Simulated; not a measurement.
# NiTb2Si4Al6, PBE: a self-consistent calculation at fixed positions

Program: an electronic-structure code (development build), plane waves with its own PAW datasets. The cell is a known structure type with other elements put in, then strained and with its atoms displaced. It was generated, and needn't be a real material.

## Input

Lengths are in Å, energies in eV and positions fractional. Keys for the starting density, mixing and convergence are left out.

```yaml
crystal:
  lattice:
    - [4.207505, -0.029999, 0.028166]
    - [-2.129733, 3.576472, -0.04993]
    - [-1.997181, 1.032813, 16.746241]
  atoms:
    - { symbol: Ni, position: [0.009484, 0.028952, 0.000733] }
    - { symbol: Tb, position: [0.427532, 0.524633, 0.313291] }
    - { symbol: Tb, position: [0.53205, 0.432344, 0.695373] }
    - { symbol: Si, position: [0.189914, 0.855973, 0.405812] }
    - { symbol: Si, position: [0.926681, 0.192724, 0.584621] }
    - { symbol: Al, position: [0.655377, 0.360569, 0.045171] }
    - { symbol: Al, position: [0.370323, 0.641451, 0.960296] }
    - { symbol: Al, position: [0.821534, 0.145563, 0.452859] }
    - { symbol: Al, position: [0.165345, 0.793865, 0.567416] }
    - { symbol: Si, position: [0.769441, 0.329428, 0.187306] }
    - { symbol: Si, position: [0.267948, 0.704352, 0.806972] }
    - { symbol: Al, position: [0.99187, 0.947918, 0.148369] }
    - { symbol: Al, position: [0.965794, 0.033172, 0.843425] }
kpoints:
  mp_grid: { grid: [5, 5, 1], shift: [0.5, 0.5, 0.5] }
magnetization:
  spin_polarized: false
scf:
  occupations: { method: fermi_dirac }
  lower_state_search: "off"
hamiltonian:
  pseudopotentials: { kind: paw }
  xc: pbe
basis:
  ecutwfc: 420
```

## Result

- Free energy: -31487.8451 eV per cell, -2422.1419 eV per atom (its zero depends on the PAW datasets)
- Energy extrapolated to zero smearing: -31486.9737 eV per cell
- Valence electrons: 90
- k-points at the start of the run: 13
- Spin: not polarised

Electrons near each atom are the smooth valence density's integral over a sphere (radii in Å: Ni 1.38, Tb 1.40, Si 1.40, Al 1.40). The spheres may overlap, only waves up to 11 Å⁻¹ are summed, and the values aren't ionic charges.

| Atom | Electrons |
|---|---|
| Ni 1 | 17.98 |
| Tb 2 | 16.90 |
| Tb 3 | 16.91 |
| Si 4 | 3.54 |
| Si 5 | 3.81 |
| Al 6 | 2.36 |
| Al 7 | 2.31 |
| Al 8 | 2.37 |
| Al 9 | 2.36 |
| Si 10 | 3.53 |
| Si 11 | 3.48 |
| Al 12 | 2.25 |
| Al 13 | 2.17 |

Long-wave Fourier components of the smooth valence density, as its integral over the cell times exp(-iG·r), in electrons:

| h k l | d, Å | Re | Im |
|---|---|---|---|
| 0 0 1 | 16.769 | 4.12 | 0.47 |
| 0 0 2 | 8.384 | -4.35 | 0.54 |
| 0 0 3 | 5.590 | 38.0 | -2.89 |
| 0 0 4 | 4.192 | 15.2 | -1.25 |
| 1 -1 -1 | 3.630 | -2.48 | 0.73 |
| 1 -1 0 | 3.618 | 32.3 | 2.25 |
| 1 0 0 | 3.591 | -6.25 | -4.55 |
| 1 0 -1 | 3.563 | 26.0 | 2.57 |
| 0 1 0 | 3.557 | -8.74 | -6.01 |
| 0 1 1 | 3.516 | 25.7 | -0.72 |
| 1 -1 -2 | 3.481 | 9.74 | 2.43 |
| 1 0 1 | 3.462 | 15.6 | 0.15 |
| 1 -1 1 | 3.451 | 18.7 | 1.40 |
| 0 1 -1 | 3.444 | 15.5 | -2.00 |

This state isn't known to be the ground state.
